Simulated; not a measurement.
# Cu2P2Na4, PBE: a self-consistent calculation at fixed positions

Program: an electronic-structure code (development build), plane waves with its own PAW datasets. The cell matches entry 7221368 of the Crystallography Open Database, at 0.974 times its volume per atom.

## Input

Lengths are in Å, energies in eV and positions fractional. Keys for the starting density, mixing and convergence are left out.

```yaml
crystal:
  lattice:
    - [4.296936, 3.459356, 0.0]
    - [4.296936, -3.459356, 0.0]
    - [0.0, 0.0, -5.253463]
  atoms:
    - { symbol: Cu, position: [0.5, 0.5, 0.0] }
    - { symbol: Cu, position: [0.5, 0.5, 0.5] }
    - { symbol: P, position: [0.2405, 0.7595, 0.75] }
    - { symbol: P, position: [0.7595, 0.2405, 0.25] }
    - { symbol: Na, position: [0.6861, 0.9685, 0.75] }
    - { symbol: Na, position: [0.3139, 0.0315, 0.25] }
    - { symbol: Na, position: [0.9685, 0.6861, 0.25] }
    - { symbol: Na, position: [0.0315, 0.3139, 0.75] }
kpoints:
  mp_grid: { grid: [4, 4, 4], shift: [0.0, 0.0, 0.0] }
magnetization:
  spin_polarized: false
scf:
  occupations: { method: fermi_dirac }
  lower_state_search: "off"
hamiltonian:
  pseudopotentials: { kind: paw }
  xc: pbe
basis:
  ecutwfc: 420
```

## Result

- Free energy: -20710.4300 eV per cell, -2588.8038 eV per atom (its zero depends on the PAW datasets)
- Energy extrapolated to zero smearing: -20710.4283 eV per cell
- Valence electrons: 84
- k-points at the start of the run: 21
- Spin: not polarised

Electrons near each atom are the smooth valence density's integral over a sphere (radii in Å: Cu 1.40, P 1.39, Na 1.40). The spheres may overlap, only waves up to 11 Å⁻¹ are summed, and the values aren't ionic charges.

| Atom | Electrons |
|---|---|
| Cu 1 | 18.75 |
| Cu 2 | 18.75 |
| P 3 | 4.63 |
| P 4 | 4.63 |
| Na 5 | 8.33 |
| Na 6 | 8.33 |
| Na 7 | 8.33 |
| Na 8 | 8.33 |

Long-wave Fourier components of the smooth valence density, as its integral over the cell times exp(-iG·r), in electrons:

| h k l | d, Å | Re | Im |
|---|---|---|---|
| 0 1 0 | 5.389 | -24.9 | 0.00 |
| 1 0 0 | 5.389 | -24.9 | 0.00 |
| 1 1 0 | 4.297 | 22.5 | 0.00 |
| 0 1 1 | 3.762 | 4.97 | 0.00 |
| 0 1 -1 | 3.762 | -4.97 | 0.00 |
| 1 0 1 | 3.762 | -4.97 | 0.00 |
| 1 0 -1 | 3.762 | 4.97 | 0.00 |
| 1 -1 0 | 3.459 | 20.3 | 0.00 |
| 1 -1 1 | 2.889 | -25.2 | 0.00 |
| 1 -1 -1 | 2.889 | 25.2 | 0.00 |
| 0 2 0 | 2.695 | 27.9 | 0.00 |
| 2 0 0 | 2.695 | 27.9 | 0.00 |
| 1 2 0 | 2.647 | -43.0 | 0.00 |
| 2 1 0 | 2.647 | -43.0 | 0.00 |

This state isn't known to be the ground state.
